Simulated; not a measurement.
# SnH2Br6, r2SCAN: a self-consistent calculation at fixed positions

Program: an electronic-structure code (development build), plane waves with its own PAW datasets. The cell is a known structure type with other elements put in, at an estimated volume. It was generated, and needn't be a real material.

## Input

Lengths are in Å, energies in eV and positions fractional. Keys for the starting density, mixing and convergence are left out.

```yaml
crystal:
  lattice:
    - [0.0, 4.898609, 4.898609]
    - [4.898609, 0.0, 4.898609]
    - [4.898609, 4.898609, 0.0]
  atoms:
    - { symbol: Sn, position: [0.0, 0.0, 0.0] }
    - { symbol: H, position: [0.25, 0.25, 0.25] }
    - { symbol: H, position: [0.75, 0.75, 0.75] }
    - { symbol: Br, position: [0.755, 0.245, 0.245] }
    - { symbol: Br, position: [0.245, 0.755, 0.245] }
    - { symbol: Br, position: [0.245, 0.755, 0.755] }
    - { symbol: Br, position: [0.755, 0.245, 0.755] }
    - { symbol: Br, position: [0.245, 0.245, 0.755] }
    - { symbol: Br, position: [0.755, 0.755, 0.245] }
kpoints:
  mp_grid: { grid: [3, 3, 3], shift: [0.0, 0.0, 0.0] }
magnetization:
  spin_polarized: false
scf:
  occupations: { method: fermi_dirac }
  lower_state_search: "off"
hamiltonian:
  pseudopotentials: { kind: paw }
  xc: r2scan
basis:
  ecutwfc: 500
```

## Result

- Free energy: -22822.1717 eV per cell, -2535.7969 eV per atom (its zero depends on the PAW datasets)
- Energy extrapolated to zero smearing: -22821.9866 eV per cell
- Valence electrons: 58
- k-points at the start of the run: 4
- Spin: not polarised

Electrons near each atom are the smooth valence density's integral over a sphere (radii in Å: Sn 1.40, H 0.66, Br 1.40). The spheres may overlap, only waves up to 11 Å⁻¹ are summed, and the values aren't ionic charges.

| Atom | Electrons |
|---|---|
| Sn 1 | 12.80 |
| H 2 | 0.37 |
| H 3 | 0.37 |
| Br 4 | 6.12 |
| Br 5 | 6.12 |
| Br 6 | 6.12 |
| Br 7 | 6.12 |
| Br 8 | 6.12 |
| Br 9 | 6.12 |

Long-wave Fourier components of the smooth valence density, as its integral over the cell times exp(-iG·r), in electrons:

| h k l | d, Å | Re | Im |
|---|---|---|---|
| 0 1 0 | 5.656 | 12.6 | 0.00 |
| 1 0 0 | 5.656 | 12.6 | 0.00 |
| 1 1 1 | 5.656 | 12.6 | 0.00 |
| 0 0 1 | 5.656 | 12.6 | 0.00 |
| 0 1 1 | 4.899 | 19.3 | 0.00 |
| 1 0 1 | 4.899 | 19.3 | 0.00 |
| 1 1 0 | 4.899 | 19.3 | 0.00 |
| 1 -1 0 | 3.464 | 2.89 | 0.00 |
| 1 2 1 | 3.464 | 2.89 | 0.00 |
| 2 1 1 | 3.464 | 2.89 | 0.00 |
| 0 1 -1 | 3.464 | 2.89 | 0.00 |
| 1 0 -1 | 3.464 | 2.89 | 0.00 |
| 1 1 2 | 3.464 | 2.89 | 0.00 |
| 0 2 1 | 2.954 | 7.82 | 0.00 |

This state isn't known to be the ground state.
